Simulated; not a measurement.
# O6Cs2CuTe, PBE: a self-consistent calculation at fixed positions

Program: an electronic-structure code (development build), plane waves with its own PAW datasets. The cell is a known structure type with other elements put in, then strained and with its atoms displaced. It was generated, and needn't be a real material.

## Input

Lengths are in Å, energies in eV and positions fractional. Keys for the starting density, mixing and convergence are left out.

```yaml
crystal:
  lattice:
    - [-0.07163, 5.445376, -0.075828]
    - [5.689188, -0.07163, -0.047169]
    - [2.845546, 2.745979, -4.518137]
  atoms:
    - { symbol: O, position: [0.216051, 0.298386, 0.997469] }
    - { symbol: O, position: [0.297547, 0.814928, 0.989565] }
    - { symbol: O, position: [0.799392, 0.715884, 0.974213] }
    - { symbol: O, position: [0.706593, 0.222843, 0.989718] }
    - { symbol: O, position: [0.273037, 0.286965, 0.443324] }
    - { symbol: O, position: [0.720675, 0.725047, 0.55704] }
    - { symbol: Cs, position: [0.725782, 0.241681, 0.522829] }
    - { symbol: Cs, position: [0.254796, 0.744494, 0.498128] }
    - { symbol: Cu, position: [0.983432, 0.012441, 0.995275] }
    - { symbol: Te, position: [0.494108, 0.497014, 0.014636] }
kpoints:
  mp_grid: { grid: [4, 4, 4], shift: [0.0, 0.5, 0.0] }
magnetization:
  spin_polarized: false
scf:
  occupations: { method: fermi_dirac }
  lower_state_search: "off"
hamiltonian:
  pseudopotentials: { kind: paw }
  xc: pbe
basis:
  ecutwfc: 420
```

## Result

- Free energy: -28342.0639 eV per cell, -2834.2064 eV per atom (its zero depends on the PAW datasets)
- Energy extrapolated to zero smearing: -28341.9006 eV per cell
- Valence electrons: 89
- k-points at the start of the run: 32
- Spin: not polarised

Electrons near each atom are the smooth valence density's integral over a sphere (radii in Å: O 0.95, Cs 1.40, Cu 1.40, Te 1.40). The spheres may overlap, only waves up to 11 Å⁻¹ are summed, and the values aren't ionic charges.

| Atom | Electrons |
|---|---|
| O 1 | 5.65 |
| O 2 | 5.56 |
| O 3 | 5.69 |
| O 4 | 5.65 |
| O 5 | 5.65 |
| O 6 | 5.54 |
| Cs 7 | 6.81 |
| Cs 8 | 6.81 |
| Cu 9 | 18.54 |
| Te 10 | 14.98 |

Long-wave Fourier components of the smooth valence density, as its integral over the cell times exp(-iG·r), in electrons:

| h k l | d, Å | Re | Im |
|---|---|---|---|
| 0 1 1 | 4.831 | 3.02 | -0.19 |
| 0 1 0 | 4.757 | 2.72 | -1.71 |
| 1 0 1 | 4.702 | 1.44 | 2.79 |
| 1 0 0 | 4.589 | 1.47 | 1.08 |
| 0 0 1 | 4.455 | 28.7 | 1.72 |
| 1 -1 0 | 3.984 | 26.2 | 2.39 |
| 1 1 1 | 3.882 | 26.0 | -0.56 |
| 1 -1 1 | 2.982 | 20.0 | 0.77 |
| 1 1 2 | 2.973 | 19.4 | -0.67 |
| 1 -1 -1 | 2.958 | 18.9 | 2.12 |
| 1 1 0 | 2.882 | 18.8 | 1.44 |
| 0 2 1 | 2.844 | 22.2 | -1.58 |
| 2 0 1 | 2.721 | 20.3 | 3.46 |
| 0 1 2 | 2.651 | 8.03 | 0.53 |

This state isn't known to be the ground state.
